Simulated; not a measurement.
# Fe2Nb2O8, PBEsol +U: a self-consistent calculation at fixed positions

Program: an electronic-structure code (development build), plane waves with its own PAW datasets. The cell is strained, with displaced atoms. It was generated, and needn't be a real material.

## Input

Lengths are in Å, energies in eV and positions fractional. Keys for the starting density, mixing and convergence are left out.

```yaml
crystal:
  lattice:
    - [-0.018953, 3.807924, 0.017632]
    - [6.354698, -1.934891, -0.138895]
    - [2.18034, -0.03926, -6.552569]
  atoms:
    - { symbol: Fe, position: [0.205678, 0.39316, 0.196412] }
    - { symbol: Fe, position: [0.795678, 0.60569, 0.799399] }
    - { symbol: Nb, position: [0.116422, 0.208976, 0.769722] }
    - { symbol: Nb, position: [0.893746, 0.794224, 0.234248] }
    - { symbol: O, position: [0.262084, 0.521526, 0.856713] }
    - { symbol: O, position: [0.728437, 0.47705, 0.149435] }
    - { symbol: O, position: [0.362415, 0.709657, 0.21235] }
    - { symbol: O, position: [0.638441, 0.281498, 0.807297] }
    - { symbol: O, position: [0.052319, 0.121706, 0.1314] }
    - { symbol: O, position: [0.956013, 0.890018, 0.866846] }
    - { symbol: O, position: [0.132245, 0.282312, 0.484681] }
    - { symbol: O, position: [0.868072, 0.737545, 0.502751] }
kpoints:
  mp_grid: { grid: [5, 3, 3], shift: [0.5, 0.0, 0.0] }
magnetization:
  spin_polarized: false
scf:
  occupations: { method: fermi_dirac }
  lower_state_search: "off"
hamiltonian:
  pseudopotentials: { kind: paw }
  xc: pbesol
  hubbard:
    projectors: atomic
    sites:
      - { species: Fe, l: d, u: 2.78, j: 0.71 }
      - { species: Nb, l: d, u: 3.04, j: 0.67 }
basis:
  ecutwfc: 420
```

## Result

- Free energy: -22368.3197 eV per cell, -1864.0266 eV per atom (its zero depends on the PAW datasets)
- Energy extrapolated to zero smearing: -22368.1594 eV per cell
- Valence electrons: 106
- k-points at the start of the run: 23
- Spin: not polarised

Electrons near each atom are the smooth valence density's integral over a sphere (radii in Å: Fe 1.40, Nb 1.40, O 0.95). The spheres may overlap, only waves up to 11 Å⁻¹ are summed, and the values aren't ionic charges.

| Atom | Electrons |
|---|---|
| Fe 1 | 16.29 |
| Fe 2 | 16.03 |
| Nb 3 | 11.95 |
| Nb 4 | 12.10 |
| O 5 | 5.60 |
| O 6 | 5.59 |
| O 7 | 5.74 |
| O 8 | 5.74 |
| O 9 | 5.67 |
| O 10 | 5.67 |
| O 11 | 5.67 |
| O 12 | 5.73 |

Eigenvalues of the Hubbard occupation matrices (for one spin):

- Fe 1 3d: 0.40 0.45 0.77 0.89 0.93
- Fe 2 3d: 0.35 0.42 0.80 0.90 0.95
- Nb 3 4d: 0.45 0.49 0.50 0.56 0.58
- Nb 4 4d: 0.45 0.50 0.51 0.55 0.59

Long-wave Fourier components of the smooth valence density, as its integral over the cell times exp(-iG·r), in electrons:

| h k l | d, Å | Re | Im |
|---|---|---|---|
| 0 0 1 | 6.506 | 18.2 | -0.65 |
| 0 1 0 | 5.979 | -23.8 | -0.47 |
| 0 1 1 | 5.394 | -0.86 | -1.07 |
| 0 1 -1 | 3.812 | -9.61 | -1.73 |
| 1 -1 0 | 3.635 | 31.3 | 0.30 |
| 1 0 0 | 3.622 | 27.5 | -0.68 |
| 0 1 2 | 3.371 | 6.29 | -0.35 |
| 1 -1 -1 | 3.334 | -13.6 | 0.21 |
| 1 0 1 | 3.297 | -13.5 | -0.35 |
| 0 0 2 | 3.253 | -34.3 | 1.66 |
| 0 2 1 | 3.146 | 32.6 | -0.08 |
| 1 0 -1 | 3.046 | 14.5 | -0.36 |
| 1 -1 1 | 3.034 | 17.2 | -0.60 |
| 0 2 0 | 2.990 | -13.1 | 0.85 |

This state isn't known to be the ground state.
